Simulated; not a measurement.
# AlN, HSE06: a self-consistent calculation at fixed positions

Program: an electronic-structure code (development build), plane waves with its own PAW datasets. The cell is a known structure type with other elements put in, at an estimated volume. It was generated, and needn't be a real material.

## Input

Lengths are in Å, energies in eV and positions fractional. Keys for the starting density, mixing and convergence are left out.

```yaml
crystal:
  lattice:
    - [0.0, 2.177729, 2.177729]
    - [2.177729, 0.0, 2.177729]
    - [2.177729, 2.177729, 0.0]
  atoms:
    - { symbol: Al, position: [0.0, 0.0, 0.0] }
    - { symbol: "N", position: [0.5, 0.5, 0.5] }
kpoints:
  mp_grid: { grid: [4, 4, 4], shift: [0, 0, 0] }
magnetization:
  spin_polarized: false
scf:
  occupations: { method: fermi_dirac }
hamiltonian:
  pseudopotentials: { kind: paw }
  xc: hse06
basis:
  ecutwfc: 420
```

## Result

The hybrid ran on the mesh above. Its free energy and density were then corrected to a 7×7×7 mesh, by adding the change that a PBE run showed between the two meshes.

- Free energy: -923.7626 eV per cell, -461.8813 eV per atom (its zero depends on the PAW datasets)
- Valence electrons: 8
- k-points at the start of the run: 8
- Spin: not polarised

Electrons near each atom are the smooth valence density's integral over a sphere (radii in Å: Al 1.40, N 1.02). The spheres may overlap, only waves up to 11 Å⁻¹ are summed, and the values aren't ionic charges.

| Atom | Electrons |
|---|---|
| Al 1 | 2.36 |
| N 2 | 4.95 |

Long-wave Fourier components of the smooth valence density, as its integral over the cell times exp(-iG·r), in electrons:

| h k l | d, Å | Re | Im |
|---|---|---|---|
| 0 0 1 | 2.515 | -2.84 | 0.00 |
| 0 1 0 | 2.515 | -2.84 | 0.00 |
| 1 0 0 | 2.515 | -2.84 | 0.00 |
| 1 1 1 | 2.515 | -2.84 | 0.00 |
| 0 1 1 | 2.178 | 2.34 | 0.00 |
| 1 0 1 | 2.178 | 2.34 | 0.00 |
| 1 1 0 | 2.178 | 2.34 | 0.00 |
| 0 1 -1 | 1.540 | 0.92 | 0.00 |
| 1 0 -1 | 1.540 | 0.92 | 0.00 |
| 1 1 2 | 1.540 | 0.92 | 0.00 |
| 1 2 1 | 1.540 | 0.92 | 0.00 |
| 1 -1 0 | 1.540 | 0.92 | 0.00 |
| 2 1 1 | 1.540 | 0.92 | 0.00 |
| 0 1 2 | 1.313 | -0.65 | 0.00 |

This state isn't known to be the ground state.
